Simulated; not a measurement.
# K4Cu4O4, PBE +U: a self-consistent calculation at fixed positions

Program: an electronic-structure code (development build), plane waves with its own PAW datasets. The cell matches entry 1535585 of the Crystallography Open Database, at 1.040 times its volume per atom.

## Input

Lengths are in Å, energies in eV and positions fractional. Keys for the starting density, mixing and convergence are left out.

```yaml
crystal:
  lattice:
    - [-4.73607623, 4.73607623, 2.75553526]
    - [4.73607623, -4.73607623, 2.75553526]
    - [4.73607623, 4.73607623, -2.75553526]
  atoms:
    - { symbol: K, position: [0.7484, 0.9354, 0.187] }
    - { symbol: K, position: [0.0646, 0.2516, 0.813] }
    - { symbol: K, position: [0.7484, 0.5614, 0.813] }
    - { symbol: K, position: [0.4386, 0.2516, 0.187] }
    - { symbol: Cu, position: [0.1103, 0.6103, 0.2206] }
    - { symbol: Cu, position: [0.3897, 0.6103, 0.5] }
    - { symbol: Cu, position: [0.3897, 0.8897, 0.7794] }
    - { symbol: Cu, position: [0.1103, 0.8897, 0.5] }
    - { symbol: O, position: [0.2258, 0.0038, 0.778] }
    - { symbol: O, position: [0.9962, 0.7742, 0.222] }
    - { symbol: O, position: [0.2258, 0.4478, 0.222] }
    - { symbol: O, position: [0.5522, 0.7742, 0.778] }
kpoints:
  mp_grid: { grid: [4, 4, 3], shift: [0.5, 0.5, 0.5] }
magnetization:
  spin_polarized: true
scf:
  occupations: { method: fermi_dirac, width: 0.0171 }
hamiltonian:
  pseudopotentials: { kind: paw }
  xc: pbe
  hubbard:
    projectors: all-electron-ortho-atomic
    sites: [{ species: Cu, l: d, u_eff: 1.03 }]
basis:
  ecutwfc: 420
```

## Result

- Free energy: -34922.8179 eV per cell, -2910.2348 eV per atom (its zero depends on the PAW datasets)
- Energy extrapolated to zero smearing: -34922.8179 eV per cell
- Valence electrons: 136
- k-points at the start of the run: 16
- Spin: collinear, with every site's spin moment under 0.01 μB

Electrons near each atom are the smooth valence density's integral over a sphere (radii in Å: K 1.40, Cu 1.40, O 0.95). The spheres may overlap, only waves up to 11 Å⁻¹ are summed, and the values aren't ionic charges.

| Atom | Electrons |
|---|---|
| K 1 | 7.85 |
| K 2 | 7.85 |
| K 3 | 7.85 |
| K 4 | 7.85 |
| Cu 5 | 18.97 |
| Cu 6 | 18.97 |
| Cu 7 | 18.97 |
| Cu 8 | 18.97 |
| O 9 | 5.63 |
| O 10 | 5.63 |
| O 11 | 5.63 |
| O 12 | 5.63 |

Long-wave Fourier components of the smooth valence density, as its integral over the cell times exp(-iG·r), in electrons:

| h k l | d, Å | Re | Im |
|---|---|---|---|
| 1 -1 0 | 6.698 | -13.1 | 0.00 |
| 0 0 1 | 6.698 | -13.1 | 0.00 |
| 1 0 -1 | 4.763 | 1.79 | 43.8 |
| 0 1 0 | 4.763 | 1.79 | 43.8 |
| 0 1 -1 | 4.763 | 1.79 | -43.8 |
| 1 0 0 | 4.763 | 1.79 | -43.8 |
| 1 -1 1 | 4.736 | -7.71 | 0.00 |
| 1 -1 -1 | 4.736 | -7.71 | 0.00 |
| 2 -1 0 | 3.359 | -1.07 | -5.64 |
| 2 -1 -1 | 3.359 | -1.07 | 5.64 |
| 0 1 1 | 3.359 | -1.07 | 5.64 |
| 0 1 -2 | 3.359 | -1.07 | -5.64 |
| 1 0 1 | 3.359 | -1.07 | -5.64 |
| 1 0 -2 | 3.359 | -1.07 | 5.64 |

This state isn't known to be the ground state.
